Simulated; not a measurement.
# Pt4Sn4, PBE with spin-orbit coupling: a self-consistent calculation at fixed positions

Program: an electronic-structure code (development build), plane waves with its own PAW datasets. The cell is a known structure type with other elements put in, at an estimated volume. It was generated, and needn't be a real material.

## Input

Lengths are in Å, energies in eV and positions fractional. Keys for the starting density, mixing and convergence are left out.

```yaml
crystal:
  lattice:
    - [6.159552, 0.0, 0.0]
    - [0.0, 3.981791, 0.0]
    - [0.0, 0.0, 6.552669]
  atoms:
    - { symbol: Pt, position: [0.9995, 0.25, 0.1908] }
    - { symbol: Pt, position: [0.5005, 0.75, 0.6908] }
    - { symbol: Pt, position: [0.4995, 0.25, 0.3092] }
    - { symbol: Pt, position: [0.0005, 0.75, 0.8092] }
    - { symbol: Sn, position: [0.185, 0.25, 0.59] }
    - { symbol: Sn, position: [0.315, 0.75, 0.09] }
    - { symbol: Sn, position: [0.685, 0.25, 0.91] }
    - { symbol: Sn, position: [0.815, 0.75, 0.41] }
kpoints:
  mp_grid: { grid: [3, 5, 3], shift: [0.0, 0.5, 0.5] }
magnetization:
  noncollinear: true
  spin_orbit: true
scf:
  occupations: { method: cold, width: 0.1926 }
hamiltonian:
  pseudopotentials: { kind: paw_fr }
  xc: pbe
basis:
  ecutwfc: 420
```

## Result

- Free energy: -74339.5333 eV per cell, -9292.4417 eV per atom (its zero depends on the PAW datasets)
- Energy extrapolated to zero smearing: -74339.5331 eV per cell
- Valence electrons: 128
- k-points at the start of the run: 12
- Spin: spinor wavefunctions, with every site's spin moment under 0.01 μB

Electrons near each atom are the smooth valence density's integral over a sphere (radii in Å: Pt 1.40, Sn 1.40). The spheres may overlap, only waves up to 11 Å⁻¹ are summed, and the values aren't ionic charges.

| Atom | Electrons |
|---|---|
| Pt 1 | 16.99 |
| Pt 2 | 16.99 |
| Pt 3 | 16.99 |
| Pt 4 | 16.99 |
| Sn 5 | 12.34 |
| Sn 6 | 12.34 |
| Sn 7 | 12.34 |
| Sn 8 | 12.34 |

Long-wave Fourier components of the smooth valence density, as the integral over the cell of the density times exp(-iG·r), in electrons:

| h k l | d, Å | Re | Im |
|---|---|---|---|
| 1 0 1 | 4.488 | 6.43 | 0.00 |
| 1 0 -1 | 4.488 | 6.43 | 0.00 |
| 0 1 1 | 3.403 | -25.7 | 0.00 |
| 0 1 -1 | 3.403 | 25.7 | 0.00 |
| 0 0 2 | 3.276 | -19.7 | 0.00 |
| 2 0 0 | 3.080 | 21.8 | 0.00 |
| 1 1 1 | 2.978 | 25.1 | 0.00 |
| 1 1 -1 | 2.978 | 25.1 | 0.00 |
| 1 -1 1 | 2.978 | -25.1 | 0.00 |
| 1 -1 -1 | 2.978 | -25.1 | 0.00 |
| 1 0 2 | 2.893 | -26.0 | 0.00 |
| 1 0 -2 | 2.893 | 26.0 | 0.00 |
| 2 0 1 | 2.787 | 12.3 | 0.00 |
| 2 0 -1 | 2.787 | -12.3 | 0.00 |

This state isn't known to be the ground state.
